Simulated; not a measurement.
# Hf2ZnN2, a composed functional: a self-consistent calculation at fixed positions

Program: an electronic-structure code (development build), plane waves with its own PAW datasets. The cell is a known structure type with other elements put in, at an estimated volume. It was generated, and needn't be a real material.

## Input

Lengths are in Å, energies in eV and positions fractional. Keys for the starting density, mixing and convergence are left out.

```yaml
crystal:
  lattice:
    - [0.0, 3.463132, 0.0]
    - [3.463132, 0.0, 0.0]
    - [1.731566, 1.731566, -5.807355]
  atoms:
    - { symbol: Hf, position: [0.3409, 0.3409, 0.3182] }
    - { symbol: Hf, position: [0.6591, 0.6591, 0.6818] }
    - { symbol: Zn, position: [0.0, 0.0, 0.0] }
    - { symbol: "N", position: [0.1449, 0.1449, 0.7102] }
    - { symbol: "N", position: [0.8551, 0.8551, 0.2898] }
kpoints:
  mp_grid: { grid: [3, 3, 2], shift: [0, 0, 0] }
magnetization:
  spin_polarized: false
scf:
  occupations: { method: fermi_dirac, width: 0.0182 }
hamiltonian:
  pseudopotentials: { kind: paw }
  xc: { preset: r2scan0, exx: 0.14 }
basis:
  ecutwfc: 500
```

## Result

The hybrid ran on the mesh above. Its free energy and density were then corrected to a 5×5×3 mesh, by adding the change that an r2SCAN run showed between the two meshes.

- Free energy: -35558.0390 eV per cell, -7111.6078 eV per atom (its zero depends on the PAW datasets)
- Valence electrons: 74
- k-points at the start of the run: 8
- Spin: not polarised

Electrons near each atom are the smooth valence density's integral over a sphere (radii in Å: Hf 1.40, Zn 1.40, N 1.02). The spheres may overlap, only waves up to 11 Å⁻¹ are summed, and the values aren't ionic charges.

| Atom | Electrons |
|---|---|
| Hf 1 | 23.90 |
| Hf 2 | 23.90 |
| Zn 3 | 12.89 |
| N 4 | 5.07 |
| N 5 | 5.07 |

Long-wave Fourier components of the smooth valence density, as its integral over the cell times exp(-iG·r), in electrons:

| h k l | d, Å | Re | Im |
|---|---|---|---|
| 0 0 1 | 5.807 | -10.5 | 0.00 |
| 0 1 0 | 3.319 | -6.59 | 0.00 |
| 0 1 1 | 3.319 | -6.59 | 0.00 |
| 1 0 0 | 3.319 | -6.59 | 0.00 |
| 1 0 1 | 3.319 | -6.59 | 0.00 |
| 0 0 2 | 2.904 | -19.5 | 0.00 |
| 0 1 2 | 2.581 | 32.9 | 0.00 |
| 0 1 -1 | 2.581 | 32.9 | 0.00 |
| 1 0 2 | 2.581 | 32.9 | 0.00 |
| 1 0 -1 | 2.581 | 32.9 | 0.00 |
| 1 1 1 | 2.449 | 42.9 | 0.00 |
| 1 -1 0 | 2.449 | 42.9 | 0.00 |
| 1 1 0 | 2.256 | -5.71 | 0.00 |
| 1 -1 1 | 2.256 | -5.71 | 0.00 |

This state isn't known to be the ground state.
